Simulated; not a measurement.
# Cu4SrAs2, r2SCAN with spin-orbit coupling: a self-consistent calculation at fixed positions

Program: an electronic-structure code (development build), plane waves with its own PAW datasets. The cell is a known structure type with other elements put in, then strained and with its atoms displaced. It was generated, and needn't be a real material.

## Input

Lengths are in Å, energies in eV and positions fractional. Keys for the starting density, mixing and convergence are left out.

```yaml
crystal:
  lattice:
    - [2.065045, 3.631829, -0.056224]
    - [-2.170967, 3.692984, -0.035261]
    - [-0.005086, -2.54338, 7.888649]
  atoms:
    - { symbol: Cu, position: [0.183971, 0.187453, 0.462287], spin: 1, spin_axis: [-0.00061, -0.30686, 0.95176] }
    - { symbol: Cu, position: [0.891433, 0.824306, 0.598561], spin: 1, spin_axis: [-0.00061, -0.30686, 0.95176] }
    - { symbol: Cu, position: [0.452373, 0.381168, 0.304758], spin: 1, spin_axis: [-0.00061, -0.30686, 0.95176] }
    - { symbol: Cu, position: [0.599719, 0.582826, 0.700224], spin: 1, spin_axis: [-0.00061, -0.30686, 0.95176] }
    - { symbol: Sr, position: [0.963392, 0.047692, 0.999641] }
    - { symbol: As, position: [0.207969, 0.248603, 0.73187] }
    - { symbol: As, position: [0.772257, 0.754982, 0.248127] }
kpoints:
  mp_grid: { grid: [5, 5, 3], shift: [0.5, 0.0, 0.0] }
magnetization:
  noncollinear: true
  spin_orbit: true
scf:
  occupations: { method: fermi_dirac }
hamiltonian:
  pseudopotentials: { kind: paw_fr }
  xc: r2scan
basis:
  ecutwfc: 500
```

## Result

- Free energy: -39793.9517 eV per cell, -5684.8502 eV per atom (its zero depends on the PAW datasets)
- Energy extrapolated to zero smearing: -39793.9355 eV per cell
- Valence electrons: 116
- k-points at the start of the run: 75
- Spin: spinor wavefunctions, with every site's spin moment under 0.01 μB

Electrons near each atom are the smooth valence density's integral over a sphere (radii in Å: Cu 1.40, Sr 1.40, As 1.40). The spheres may overlap, only waves up to 11 Å⁻¹ are summed, and the values aren't ionic charges.

| Atom | Electrons |
|---|---|
| Cu 1 | 18.74 |
| Cu 2 | 18.64 |
| Cu 3 | 18.64 |
| Cu 4 | 18.85 |
| Sr 5 | 8.12 |
| As 6 | 14.60 |
| As 7 | 14.22 |

Long-wave Fourier components of the smooth valence density, as its integral over the cell times exp(-iG·r), in electrons:

| h k l | d, Å | Re | Im |
|---|---|---|---|
| 0 0 1 | 7.856 | -37.0 | 6.36 |
| 0 0 2 | 3.928 | -23.1 | -10.0 |
| 0 1 0 | 3.665 | -6.26 | -5.05 |
| 1 1 -1 | 3.631 | -4.42 | -1.34 |
| 1 0 0 | 3.567 | 0.73 | 1.69 |
| 0 1 -1 | 3.545 | 8.34 | 3.27 |
| 1 0 -1 | 3.482 | -1.62 | -1.71 |
| 1 1 0 | 3.470 | -16.1 | 1.79 |
| 1 1 -2 | 3.146 | 2.05 | -5.18 |
| 0 1 1 | 3.136 | -5.46 | 3.89 |
| 1 0 1 | 3.055 | -3.29 | 15.1 |
| 0 1 -2 | 2.922 | 2.46 | -4.46 |
| 1 0 -2 | 2.902 | 8.97 | -1.38 |
| 1 1 1 | 2.856 | 30.9 | -1.84 |

This state isn't known to be the ground state.
